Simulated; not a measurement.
# Cu4Si2O8, a composed functional: a self-consistent calculation at fixed positions

Program: an electronic-structure code (development build), plane waves with its own PAW datasets. The cell is a known structure type with other elements put in, at an estimated volume. It was generated, and needn't be a real material.

## Input

Lengths are in Å, energies in eV and positions fractional. Keys for the starting density, mixing and convergence are left out.

```yaml
crystal:
  lattice:
    - [-2.87864211, 0.0, 4.84008752]
    - [2.87864211, 0.0, 4.84008752]
    - [2.87864211, 5.63815828, 0.0]
  atoms:
    - { symbol: Cu, position: [0.48166, 0.48166, 0.25] }
    - { symbol: Cu, position: [0.76834, 0.76834, 0.25] }
    - { symbol: Cu, position: [0.51834, 0.51834, 0.75] }
    - { symbol: Cu, position: [0.23166, 0.23166, 0.75] }
    - { symbol: Si, position: [0.125, 0.125, 0.25] }
    - { symbol: Si, position: [0.875, 0.875, 0.75] }
    - { symbol: O, position: [0.32268, 0.13702, 0.09838] }
    - { symbol: O, position: [0.13702, 0.32268, 0.40162] }
    - { symbol: O, position: [0.2646, 0.7757, 0.40162] }
    - { symbol: O, position: [0.7757, 0.2646, 0.09838] }
    - { symbol: O, position: [0.67732, 0.86298, 0.90162] }
    - { symbol: O, position: [0.86298, 0.67732, 0.59838] }
    - { symbol: O, position: [0.7354, 0.2243, 0.59838] }
    - { symbol: O, position: [0.2243, 0.7354, 0.90162] }
kpoints:
  mp_grid: { grid: [4, 4, 3], shift: [0.0, 0.0, 0.5] }
magnetization:
  spin_polarized: false
scf:
  occupations: { method: cold, width: 0.2587 }
  lower_state_search: "off"
hamiltonian:
  pseudopotentials: { kind: paw }
  xc: { exchange: pbe, correlation: lda }
basis:
  ecutwfc: 420
```

## Result

- Free energy: -32530.7253 eV per cell, -2323.6232 eV per atom (its zero depends on the PAW datasets)
- Energy extrapolated to zero smearing: -32530.7527 eV per cell
- Valence electrons: 132
- k-points at the start of the run: 17
- Spin: not polarised

Electrons near each atom are the smooth valence density's integral over a sphere (radii in Å: Cu 1.40, Si 1.40, O 0.95). The spheres may overlap, only waves up to 11 Å⁻¹ are summed, and the values aren't ionic charges.

| Atom | Electrons |
|---|---|
| Cu 1 | 18.42 |
| Cu 2 | 18.42 |
| Cu 3 | 18.42 |
| Cu 4 | 18.42 |
| Si 5 | 6.96 |
| Si 6 | 6.96 |
| O 7 | 5.80 |
| O 8 | 5.80 |
| O 9 | 5.80 |
| O 10 | 5.80 |
| O 11 | 5.80 |
| O 12 | 5.80 |
| O 13 | 5.80 |
| O 14 | 5.80 |

Long-wave Fourier components of the smooth valence density, as its integral over the cell times exp(-iG·r), in electrons:

| h k l | d, Å | Re | Im |
|---|---|---|---|
| 0 1 0 | 4.531 | -23.2 | 0.00 |
| 0 1 1 | 4.531 | 23.2 | 0.00 |
| 1 0 0 | 4.531 | -23.2 | 0.00 |
| 1 0 -1 | 4.531 | -23.2 | 0.00 |
| 1 1 1 | 3.672 | 5.45 | 0.00 |
| 1 1 -1 | 3.672 | -5.45 | 0.00 |
| 0 1 2 | 2.993 | 9.14 | 0.00 |
| 0 1 -1 | 2.993 | -9.13 | 0.00 |
| 1 0 1 | 2.993 | 9.13 | 0.00 |
| 1 0 -2 | 2.993 | 9.14 | 0.00 |
| 0 0 2 | 2.819 | -46.6 | 0.00 |
| 1 2 0 | 2.731 | -41.0 | 0.00 |
| 1 2 1 | 2.731 | -41.0 | 0.00 |
| 2 1 0 | 2.731 | -41.0 | 0.00 |

This state isn't known to be the ground state.
